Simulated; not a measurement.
# AgSb2F12, PBE: a self-consistent calculation at fixed positions

Program: an electronic-structure code (development build), plane waves with its own PAW datasets. The cell is a crystal's, with a point defect. It was generated, and needn't be a real material. It carries a charge of -1 e.

## Input

Lengths are in Å, energies in eV and positions fractional. Keys for the starting density, mixing and convergence are left out.

```yaml
crystal:
  lattice:
    - [5.103813, -0.024727, 0.025027]
    - [2.209264, 4.853405, 0.070643]
    - [0.176363, 2.358463, 8.408217]
  atoms:
    - { symbol: Ag, position: [0.504519, 0.517035, 0.503047] }
    - { symbol: Sb, position: [0.745584, 0.988506, 0.219668] }
    - { symbol: F, position: [0.269708, 0.986047, 0.78047] }
    - { symbol: F, position: [0.313642, 0.258141, 0.226325] }
    - { symbol: F, position: [0.648618, 0.740644, 0.795381] }
    - { symbol: F, position: [0.768623, 0.23217, 0.36441] }
    - { symbol: F, position: [0.236469, 0.77395, 0.634853] }
    - { symbol: F, position: [0.687553, 0.749337, 0.139201] }
    - { symbol: Sb, position: [0.331364, 0.23722, 0.865694] }
    - { symbol: F, position: [0.777038, 0.238892, 0.057721] }
    - { symbol: F, position: [0.187314, 0.770802, 0.93884] }
    - { symbol: F, position: [0.659397, 0.759355, 0.434718] }
    - { symbol: F, position: [0.311849, 0.190031, 0.588809] }
    - { symbol: F, position: [0.116377, 0.776428, 0.299937] }
    - { symbol: F, position: [0.842775, 0.19786, 0.720539] }
kpoints:
  mp_grid: { grid: [4, 4, 2], shift: [0.0, 0.5, 0.0] }
magnetization:
  spin_polarized: false
scf:
  occupations: { method: fermi_dirac }
  lower_state_search: "off"
hamiltonian:
  pseudopotentials: { kind: paw }
  xc: pbe
total_charge: -1
basis:
  ecutwfc: 420
```

## Result

- Free energy: -30235.5550 eV per cell, -2015.7037 eV per atom (its zero depends on the PAW datasets)
- Energy extrapolated to zero smearing: -30235.4488 eV per cell
- Valence electrons: 134
- k-points at the start of the run: 16
- Spin: not polarised

Electrons near each atom are the smooth valence density's integral over a sphere (radii in Å: Ag 1.40, Sb 1.40, F 0.96). The spheres may overlap, only waves up to 11 Å⁻¹ are summed, and the values aren't ionic charges.

| Atom | Electrons |
|---|---|
| Ag 1 | 18.56 |
| Sb 2 | 14.87 |
| F 3 | 6.78 |
| F 4 | 6.66 |
| F 5 | 6.58 |
| F 6 | 6.70 |
| F 7 | 6.62 |
| F 8 | 6.83 |
| Sb 9 | 12.97 |
| F 10 | 6.85 |
| F 11 | 6.60 |
| F 12 | 6.87 |
| F 13 | 6.60 |
| F 14 | 6.81 |
| F 15 | 6.59 |

Long-wave Fourier components of the smooth valence density, as the integral over the cell of the density times exp(-iG·r), in electrons:

| h k l | d, Å | Re | Im |
|---|---|---|---|
| 0 0 1 | 8.378 | -9.46 | -0.13 |
| 0 1 1 | 4.676 | 20.6 | -7.70 |
| 0 1 0 | 4.667 | 10.7 | -1.25 |
| 1 0 0 | 4.633 | -23.6 | 1.70 |
| 1 1 0 | 4.313 | 11.7 | 3.54 |
| 1 0 -1 | 4.233 | -13.1 | 3.75 |
| 0 0 2 | 4.189 | -10.4 | 4.39 |
| 1 1 1 | 4.131 | 4.41 | 6.03 |
| 1 0 1 | 3.897 | 39.1 | -5.00 |
| 0 1 2 | 3.675 | -29.0 | 1.21 |
| 0 1 -1 | 3.662 | 10.9 | -3.30 |
| 1 1 -1 | 3.595 | -35.2 | 6.48 |
| 1 1 2 | 3.298 | 16.8 | -9.42 |
| 1 0 -2 | 3.270 | -20.2 | -1.12 |

This state isn't known to be the ground state.
